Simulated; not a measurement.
# LaBi2O4I, r2SCAN with spin-orbit coupling: a self-consistent calculation at fixed positions

Program: an electronic-structure code (development build), plane waves with its own PAW datasets. The cell matches entry 1526533 of the Crystallography Open Database, at 0.988 times its volume per atom.

## Input

Lengths are in Å, energies in eV and positions fractional. Keys for the starting density, mixing and convergence are left out.

```yaml
crystal:
  lattice:
    - [3.984254, 0.0, 0.0]
    - [0.0, 3.984254, 0.0]
    - [0.0, 0.0, 9.615584]
  atoms:
    - { symbol: La, position: [0.0, 0.0, 0.0] }
    - { symbol: Bi, position: [0.5, 0.5, 0.7344] }
    - { symbol: Bi, position: [0.5, 0.5, 0.2656] }
    - { symbol: O, position: [0.5, 0.0, 0.847] }
    - { symbol: O, position: [0.0, 0.5, 0.847] }
    - { symbol: O, position: [0.5, 0.0, 0.153] }
    - { symbol: O, position: [0.0, 0.5, 0.153] }
    - { symbol: I, position: [0.0, 0.0, 0.5] }
kpoints:
  mp_grid: { grid: [5, 5, 2], shift: [0.0, 0.0, 0.0] }
magnetization:
  noncollinear: true
  spin_orbit: true
scf:
  occupations: { method: fermi_dirac }
hamiltonian:
  pseudopotentials: { kind: paw_fr }
  xc: r2scan
basis:
  ecutwfc: 500
```

## Result

- Free energy: -40800.7513 eV per cell, -5100.0939 eV per atom (its zero depends on the PAW datasets)
- Energy extrapolated to zero smearing: -40800.7512 eV per cell
- Valence electrons: 82
- k-points at the start of the run: 12
- Spin: spinor wavefunctions, with every site's spin moment under 0.01 μB

Electrons near each atom are the smooth valence density's integral over a sphere (radii in Å: La 1.40, Bi 1.40, O 0.95, I 1.40). The spheres may overlap, only waves up to 11 Å⁻¹ are summed, and the values aren't ionic charges.

| Atom | Electrons |
|---|---|
| La 1 | 8.25 |
| Bi 2 | 12.68 |
| Bi 3 | 12.68 |
| O 4 | 5.70 |
| O 5 | 5.70 |
| O 6 | 5.70 |
| O 7 | 5.70 |
| I 8 | 15.15 |

Long-wave Fourier components of the smooth valence density, as its integral over the cell times exp(-iG·r), in electrons:

| h k l | d, Å | Re | Im |
|---|---|---|---|
| 0 0 1 | 9.616 | 4.45 | 0.00 |
| 0 0 2 | 4.808 | -8.74 | 0.00 |
| 0 1 0 | 3.984 | -1.40 | 0.00 |
| 1 0 0 | 3.984 | -1.40 | 0.00 |
| 0 1 1 | 3.681 | -4.39 | 0.00 |
| 0 1 -1 | 3.681 | -4.39 | 0.00 |
| 1 0 1 | 3.681 | -4.39 | 0.00 |
| 1 0 -1 | 3.681 | -4.39 | 0.00 |
| 0 0 3 | 3.205 | -19.6 | 0.00 |
| 0 1 2 | 3.068 | 30.3 | 0.00 |
| 0 1 -2 | 3.068 | 30.3 | 0.00 |
| 1 0 2 | 3.068 | 30.3 | 0.00 |
| 1 0 -2 | 3.068 | 30.3 | 0.00 |
| 1 1 0 | 2.817 | 10.4 | 0.00 |

This state isn't known to be the ground state.
